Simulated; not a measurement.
# Na4Zr2S6, a composed functional: a self-consistent calculation at fixed positions

Program: an electronic-structure code (development build), plane waves with its own PAW datasets. The cell is a known structure type with other elements put in, at an estimated volume. It was generated, and needn't be a real material.

## Input

Lengths are in Å, energies in eV and positions fractional. Keys for the starting density, mixing and convergence are left out.

```yaml
crystal:
  lattice:
    - [6.61307, 0.0, 0.0]
    - [3.306535, -5.73451, 0.0]
    - [2.234482, 0.0, -6.560003]
  atoms:
    - { symbol: Na, position: [0.0, 0.0, 0.0] }
    - { symbol: Na, position: [0.1571, 0.6858, 0.5] }
    - { symbol: Na, position: [0.8429, 0.3142, 0.5] }
    - { symbol: Zr, position: [0.66845, 0.6631, 0.0] }
    - { symbol: Zr, position: [0.33155, 0.3369, 0.0] }
    - { symbol: Na, position: [0.5, 0.0, 0.5] }
    - { symbol: S, position: [0.92427, 0.6392, 0.22441] }
    - { symbol: S, position: [0.43653, 0.6392, 0.77559] }
    - { symbol: S, position: [0.07573, 0.3608, 0.77559] }
    - { symbol: S, position: [0.56347, 0.3608, 0.22441] }
    - { symbol: S, position: [0.28513, 0.0, 0.22275] }
    - { symbol: S, position: [0.71487, 0.0, 0.77725] }
kpoints:
  mp_grid: { grid: [4, 3, 3], shift: [0.5, 0.5, 0.5] }
magnetization:
  spin_polarized: false
scf:
  occupations: { method: fermi_dirac }
  lower_state_search: "off"
hamiltonian:
  pseudopotentials: { kind: paw }
  xc: { exchange: rpbe, correlation: vwn5 }
basis:
  ecutwfc: 420
```

## Result

- Free energy: -20028.1463 eV per cell, -1669.0122 eV per atom (its zero depends on the PAW datasets)
- Energy extrapolated to zero smearing: -20028.1463 eV per cell
- Valence electrons: 96
- k-points at the start of the run: 18
- Spin: not polarised

Electrons near each atom are the smooth valence density's integral over a sphere (radii in Å: Na 1.40, Zr 1.40, S 1.32). The spheres may overlap, only waves up to 11 Å⁻¹ are summed, and the values aren't ionic charges.

| Atom | Electrons |
|---|---|
| Na 1 | 8.34 |
| Na 2 | 8.28 |
| Na 3 | 8.28 |
| Zr 4 | 9.93 |
| Zr 5 | 9.93 |
| Na 6 | 8.29 |
| S 7 | 5.50 |
| S 8 | 5.50 |
| S 9 | 5.50 |
| S 10 | 5.50 |
| S 11 | 5.51 |
| S 12 | 5.51 |

Long-wave Fourier components of the smooth valence density, as its integral over the cell times exp(-iG·r), in electrons:

| h k l | d, Å | Re | Im |
|---|---|---|---|
| 0 0 1 | 6.560 | 8.59 | 0.00 |
| 0 1 0 | 5.734 | -2.85 | 0.00 |
| 1 0 0 | 5.495 | -2.73 | 0.00 |
| 1 1 0 | 5.495 | -2.73 | 0.00 |
| 1 0 1 | 4.960 | -3.14 | 0.00 |
| 1 1 1 | 4.960 | -3.14 | 0.00 |
| 0 1 1 | 4.317 | -2.71 | 0.00 |
| 0 1 -1 | 4.317 | -2.71 | 0.00 |
| 1 0 -1 | 3.725 | 0.10 | 0.00 |
| 1 1 -1 | 3.725 | 0.10 | 0.00 |
| 0 0 2 | 3.280 | 22.5 | 0.00 |
| 2 1 1 | 3.263 | -2.29 | 0.00 |
| 1 2 0 | 3.263 | -1.70 | 0.00 |
| 1 -1 0 | 3.263 | -1.70 | 0.00 |

This state isn't known to be the ground state.
